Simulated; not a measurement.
# Tl2Sn2, PBE: a self-consistent calculation at fixed positions

Program: an electronic-structure code (development build), plane waves with its own PAW datasets. The cell is strained, with displaced atoms. It was generated, and needn't be a real material.

## Input

Lengths are in Å, energies in eV and positions fractional. Keys for the starting density, mixing and convergence are left out.

```yaml
crystal:
  lattice:
    - [5.105819, 0.024833, 0.024069]
    - [0.024833, 5.037792, -0.055634]
    - [0.020599, -0.047613, 4.458891]
  atoms:
    - { symbol: Tl, position: [0.516775, 0.477655, 0.014619] }
    - { symbol: Sn, position: [0.962735, 0.519521, 0.528349] }
    - { symbol: Sn, position: [0.501579, 0.986717, 0.490201] }
    - { symbol: Tl, position: [0.002956, 0.97469, 0.070678] }
kpoints:
  mp_grid: { grid: [4, 4, 4], shift: [0.5, 0.0, 0.0] }
magnetization:
  spin_polarized: false
scf:
  occupations: { method: fermi_dirac }
  lower_state_search: "off"
hamiltonian:
  pseudopotentials: { kind: paw }
  xc: pbe
basis:
  ecutwfc: 420
```

## Result

- Free energy: -34936.2600 eV per cell, -8734.0650 eV per atom (its zero depends on the PAW datasets)
- Energy extrapolated to zero smearing: -34936.2214 eV per cell
- Valence electrons: 54
- k-points at the start of the run: 32
- Spin: not polarised

Electrons near each atom are the smooth valence density's integral over a sphere (radii in Å: Tl 1.40, Sn 1.40). The spheres may overlap, only waves up to 11 Å⁻¹ are summed, and the values aren't ionic charges.

| Atom | Electrons |
|---|---|
| Tl 1 | 11.27 |
| Sn 2 | 12.11 |
| Sn 3 | 12.10 |
| Tl 4 | 11.28 |

Long-wave Fourier components of the smooth valence density, as its integral over the cell times exp(-iG·r), in electrons:

| h k l | d, Å | Re | Im |
|---|---|---|---|
| 1 0 0 | 5.106 | -0.25 | 3.60 |
| 0 1 0 | 5.037 | 0.01 | 2.48 |
| 0 0 1 | 4.458 | -2.94 | -3.71 |
| 1 1 0 | 3.603 | -2.28 | -0.29 |
| 1 -1 0 | 3.568 | -2.02 | -5.78 |
| 0 1 -1 | 3.375 | -1.17 | 2.88 |
| 1 0 1 | 3.374 | -0.66 | -1.99 |
| 1 0 -1 | 3.342 | 0.04 | -0.91 |
| 0 1 1 | 3.303 | -0.59 | -6.35 |
| 1 -1 1 | 2.816 | 26.4 | -4.74 |
| 1 1 -1 | 2.815 | 26.7 | 6.63 |
| 1 1 1 | 2.790 | 27.5 | -1.74 |
| 1 -1 -1 | 2.756 | 26.1 | 3.35 |
| 2 0 0 | 2.553 | 24.4 | 1.61 |

This state isn't known to be the ground state.
